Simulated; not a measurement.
# GdSi2Os2, PBE: a self-consistent calculation at fixed positions

Program: an electronic-structure code (development build), plane waves with its own PAW datasets. The cell is a known structure type with other elements put in, then strained and with its atoms displaced. It was generated, and needn't be a real material.

## Input

Lengths are in Å, energies in eV and positions fractional. Keys for the starting density, mixing and convergence are left out.

```yaml
crystal:
  lattice:
    - [0.039, 4.22748, -0.014781]
    - [4.252063, 0.039, -0.032607]
    - [2.184262, 2.150797, -4.908421]
  atoms:
    - { symbol: Gd, position: [0.988233, 0.99582, 0.996877] }
    - { symbol: Si, position: [0.36989, 0.365875, 0.221265] }
    - { symbol: Si, position: [0.674659, 0.595767, 0.729504] }
    - { symbol: Os, position: [0.731768, 0.222985, 0.48248] }
    - { symbol: Os, position: [0.264392, 0.666981, 0.493321] }
kpoints:
  mp_grid: { grid: [5, 5, 4], shift: [0.5, 0.5, 0.0] }
magnetization:
  spin_polarized: false
scf:
  occupations: { method: gaussian, width: 0.2509 }
  lower_state_search: "off"
hamiltonian:
  pseudopotentials: { kind: paw }
  xc: pbe
basis:
  ecutwfc: 420
```

## Result

- Free energy: -33368.5683 eV per cell, -6673.7137 eV per atom (its zero depends on the PAW datasets)
- Energy extrapolated to zero smearing: -33368.1259 eV per cell
- Valence electrons: 58
- k-points at the start of the run: 51
- Spin: not polarised

Electrons near each atom are the smooth valence density's integral over a sphere (radii in Å: Gd 1.40, Si 1.40, Os 1.40). The spheres may overlap, only waves up to 11 Å⁻¹ are summed, and the values aren't ionic charges.

| Atom | Electrons |
|---|---|
| Gd 1 | 15.85 |
| Si 2 | 3.91 |
| Si 3 | 4.00 |
| Os 4 | 14.98 |
| Os 5 | 15.05 |

Long-wave Fourier components of the smooth valence density, as its integral over the cell times exp(-iG·r), in electrons:

| h k l | d, Å | Re | Im |
|---|---|---|---|
| 0 0 1 | 4.884 | -11.2 | -1.64 |
| 0 1 1 | 3.920 | 13.2 | 1.17 |
| 1 0 1 | 3.889 | 12.6 | 1.43 |
| 0 1 0 | 3.876 | 6.12 | -1.38 |
| 1 0 0 | 3.870 | 8.21 | 1.21 |
| 1 1 1 | 3.025 | -3.93 | -6.24 |
| 1 -1 0 | 2.970 | -3.96 | 5.67 |
| 0 1 2 | 2.605 | 8.57 | 0.19 |
| 1 1 2 | 2.590 | 22.5 | 8.83 |
| 1 0 2 | 2.588 | 7.19 | 0.70 |
| 1 0 -1 | 2.571 | 11.0 | 0.14 |
| 0 1 -1 | 2.566 | 12.9 | 0.87 |
| 1 1 0 | 2.554 | 22.8 | 6.18 |
| 1 -1 -1 | 2.545 | 22.0 | -5.42 |

This state isn't known to be the ground state.
